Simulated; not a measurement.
# Ti10Bi4Fe2, r2SCAN: a self-consistent calculation at fixed positions

Program: an electronic-structure code (development build), plane waves with its own PAW datasets. The cell is a known structure type with other elements put in, then strained and with its atoms displaced. It was generated, and needn't be a real material.

## Input

Lengths are in Å, energies in eV and positions fractional. Keys for the starting density, mixing and convergence are left out.

```yaml
crystal:
  lattice:
    - [0.013498, 0.024036, 5.122631]
    - [5.261638, -5.387481, 2.550761]
    - [5.490157, 5.629499, -2.523724]
  atoms:
    - { symbol: Ti, position: [0.768132, 0.497428, 0.495745] }
    - { symbol: Ti, position: [0.251919, 0.492035, 0.494168] }
    - { symbol: Bi, position: [0.657734, 0.506991, 0.83517] }
    - { symbol: Bi, position: [0.171478, 0.170916, 0.484964] }
    - { symbol: Bi, position: [0.335263, 0.505885, 0.169006] }
    - { symbol: Bi, position: [0.859363, 0.813614, 0.504023] }
    - { symbol: Ti, position: [0.21374, 0.850151, 0.282481] }
    - { symbol: Ti, position: [0.073859, 0.704539, 0.860803] }
    - { symbol: Ti, position: [0.77965, 0.149662, 0.706549] }
    - { symbol: Ti, position: [0.944656, 0.291638, 0.143806] }
    - { symbol: Ti, position: [0.286606, 0.294431, 0.854914] }
    - { symbol: Ti, position: [0.422284, 0.852647, 0.70324] }
    - { symbol: Ti, position: [0.71493, 0.697033, 0.151977] }
    - { symbol: Ti, position: [0.580362, 0.154252, 0.296664] }
    - { symbol: Fe, position: [0.263603, 0.992977, 0.012667] }
    - { symbol: Fe, position: [0.767563, 0.004837, 0.00557] }
kpoints:
  mp_grid: { grid: [4, 3, 3], shift: [0.5, 0.0, 0.0] }
magnetization:
  spin_polarized: false
scf:
  occupations: { method: fermi_dirac }
  lower_state_search: "off"
hamiltonian:
  pseudopotentials: { kind: paw }
  xc: r2scan
basis:
  ecutwfc: 500
```

## Result

- Free energy: -83659.2353 eV per cell, -5228.7022 eV per atom (its zero depends on the PAW datasets)
- Energy extrapolated to zero smearing: -83658.8573 eV per cell
- Valence electrons: 212
- k-points at the start of the run: 18
- Spin: not polarised

Electrons near each atom are the smooth valence density's integral over a sphere (radii in Å: Ti 1.40, Bi 1.40, Fe 1.40). The spheres may overlap, only waves up to 11 Å⁻¹ are summed, and the values aren't ionic charges.

| Atom | Electrons |
|---|---|
| Ti 1 | 11.03 |
| Ti 2 | 11.07 |
| Bi 3 | 13.17 |
| Bi 4 | 13.20 |
| Bi 5 | 13.22 |
| Bi 6 | 13.19 |
| Ti 7 | 10.79 |
| Ti 8 | 10.73 |
| Ti 9 | 10.67 |
| Ti 10 | 10.76 |
| Ti 11 | 10.69 |
| Ti 12 | 10.68 |
| Ti 13 | 10.78 |
| Ti 14 | 10.71 |
| Fe 15 | 15.58 |
| Fe 16 | 15.57 |

Long-wave Fourier components of the smooth valence density, as its integral over the cell times exp(-iG·r), in electrons:

| h k l | d, Å | Re | Im |
|---|---|---|---|
| 0 0 1 | 7.874 | 10.3 | -4.22 |
| 0 1 0 | 7.532 | 6.38 | 0.61 |
| 0 1 -1 | 5.516 | 14.2 | 1.83 |
| 0 1 1 | 5.372 | 12.6 | 0.52 |
| 1 0 0 | 4.662 | 2.26 | -2.35 |
| 1 1 0 | 4.633 | 1.54 | 0.21 |
| 1 1 -1 | 4.630 | 5.36 | -1.26 |
| 1 0 -1 | 4.615 | 0.46 | 1.18 |
| 0 0 2 | 3.937 | 14.4 | -0.97 |
| 0 2 0 | 3.766 | 10.7 | -2.14 |
| 1 0 1 | 3.596 | -10.7 | -1.76 |
| 1 1 1 | 3.562 | 8.73 | -1.17 |
| 1 1 -2 | 3.559 | -6.53 | 2.32 |
| 1 0 -2 | 3.532 | 11.3 | -0.48 |

This state isn't known to be the ground state.
